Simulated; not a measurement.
# Ca4Tl4, a composed functional: a self-consistent calculation at fixed positions

Program: an electronic-structure code (development build), plane waves with its own PAW datasets. The cell is strained, with displaced atoms. It was generated, and needn't be a real material.

## Input

Lengths are in Å, energies in eV and positions fractional. Keys for the starting density, mixing and convergence are left out.

```yaml
crystal:
  lattice:
    - [3.771607, -0.047889, -3.866622]
    - [-0.176716, 7.334427, -0.080938]
    - [3.878873, -0.128827, 3.973888]
  atoms:
    - { symbol: Ca, position: [0.015889, 0.991903, 0.991938] }
    - { symbol: Ca, position: [0.991943, 0.522464, 0.999438] }
    - { symbol: Ca, position: [0.521541, 0.995502, 0.505018] }
    - { symbol: Ca, position: [0.500198, 0.500856, 0.491285] }
    - { symbol: Tl, position: [0.986394, 0.230889, 0.486284] }
    - { symbol: Tl, position: [0.999948, 0.722945, 0.509118] }
    - { symbol: Tl, position: [0.501007, 0.258683, 0.002416] }
    - { symbol: Tl, position: [0.505112, 0.730296, 0.019483] }
kpoints:
  mp_grid: { grid: [4, 3, 3], shift: [0.0, 0.5, 0.5] }
magnetization:
  spin_polarized: false
scf:
  occupations: { method: fermi_dirac }
  lower_state_search: "off"
hamiltonian:
  pseudopotentials: { kind: paw }
  xc: { exchange: b88, correlation: lyp }
basis:
  ecutwfc: 420
```

## Result

- Free energy: -53181.5764 eV per cell, -6647.6970 eV per atom (its zero depends on the PAW datasets)
- Energy extrapolated to zero smearing: -53181.5123 eV per cell
- Valence electrons: 92
- k-points at the start of the run: 19
- Spin: not polarised

Electrons near each atom are the smooth valence density's integral over a sphere (radii in Å: Ca 1.40, Tl 1.40). The spheres may overlap, only waves up to 11 Å⁻¹ are summed, and the values aren't ionic charges.

| Atom | Electrons |
|---|---|
| Ca 1 | 8.46 |
| Ca 2 | 8.51 |
| Ca 3 | 8.47 |
| Ca 4 | 8.50 |
| Tl 5 | 11.39 |
| Tl 6 | 11.43 |
| Tl 7 | 11.39 |
| Tl 8 | 11.43 |

Long-wave Fourier components of the smooth valence density, as its integral over the cell times exp(-iG·r), in electrons:

| h k l | d, Å | Re | Im |
|---|---|---|---|
| 0 1 0 | 7.327 | -2.58 | 1.84 |
| 0 0 1 | 5.546 | -0.01 | -1.53 |
| 1 0 0 | 5.399 | -0.01 | 2.00 |
| 0 1 -1 | 4.529 | -0.81 | 0.14 |
| 1 -1 0 | 4.386 | 0.81 | -1.25 |
| 0 1 1 | 4.323 | -1.52 | 2.00 |
| 1 1 0 | 4.308 | 1.82 | 1.11 |
| 1 0 -1 | 3.918 | -8.26 | -3.17 |
| 1 0 1 | 3.821 | -7.84 | -0.19 |
| 0 2 0 | 3.664 | -6.94 | -6.84 |
| 1 1 -1 | 3.485 | 2.90 | 0.19 |
| 1 -1 1 | 3.455 | 4.63 | -3.93 |
| 1 -1 -1 | 3.426 | 0.61 | -2.89 |
| 1 1 1 | 3.325 | -1.07 | -0.90 |

This state isn't known to be the ground state.
